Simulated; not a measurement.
# CeZn2Mg, r2SCAN: a self-consistent calculation at fixed positions

Program: an electronic-structure code (development build), plane waves with its own PAW datasets. The cell is a slab in vacuum. It was generated, and needn't be a real material.

## Input

Lengths are in Å, energies in eV and positions fractional. Keys for the starting density, mixing and convergence are left out.

```yaml
crystal:
  lattice:
    - [5.11369, 0.0, 0.0]
    - [-2.509426, -4.480412, 0.0]
    - [0.0, 0.0, 14.494557]
  atoms:
    - { symbol: Ce, position: [0.996195, 0.002293, 0.05813] }
    - { symbol: Zn, position: [0.576503, 0.30929, 0.103195] }
    - { symbol: Zn, position: [0.92825, 0.953493, 0.252433] }
    - { symbol: Mg, position: [0.221182, 0.714443, 0.200646] }
kpoints:
  mp_grid: { grid: [4, 4, 1], shift: [0.5, 0.5, 0.0] }
magnetization:
  spin_polarized: false
scf:
  occupations: { method: fermi_dirac, width: 0.0827 }
  lower_state_search: standard
hamiltonian:
  pseudopotentials: { kind: paw }
  xc: r2scan
basis:
  ecutwfc: 500
```

## Result

- Free energy: -15163.9283 eV per cell, -3790.9821 eV per atom (its zero depends on the PAW datasets)
- Energy extrapolated to zero smearing: -15163.8198 eV per cell
- Valence electrons: 46
- k-points at the start of the run: 8
- Spin: not polarised

Electrons near each atom are the smooth valence density's integral over a sphere (radii in Å: Ce 1.40, Zn 1.40, Mg 1.40). The spheres may overlap, only waves up to 11 Å⁻¹ are summed, and the values aren't ionic charges.

| Atom | Electrons |
|---|---|
| Ce 1 | 9.32 |
| Zn 2 | 11.15 |
| Zn 3 | 11.04 |
| Mg 4 | 8.83 |

Long-wave Fourier components of the smooth valence density, as its integral over the cell times exp(-iG·r), in electrons:

| h k l | d, Å | Re | Im |
|---|---|---|---|
| 0 0 1 | 14.495 | 22.9 | -32.4 |
| 0 0 2 | 7.247 | -8.28 | -22.6 |
| 0 0 3 | 4.832 | -6.65 | -1.58 |
| 0 1 0 | 4.480 | 11.4 | 1.30 |
| 1 0 0 | 4.462 | 8.71 | 1.12 |
| 1 -1 0 | 4.421 | 7.79 | -7.94 |
| 0 1 1 | 4.281 | 7.64 | -13.3 |
| 0 1 -1 | 4.281 | -1.71 | 3.11 |
| 1 0 1 | 4.264 | -0.70 | -6.25 |
| 1 0 -1 | 4.264 | 0.24 | 8.81 |
| 1 -1 1 | 4.229 | -1.10 | -11.6 |
| 1 -1 -1 | 4.229 | 7.04 | -3.56 |
| 0 1 2 | 3.811 | -8.17 | -11.1 |
| 0 1 -2 | 3.811 | 0.10 | -11.5 |

This state isn't known to be the ground state.
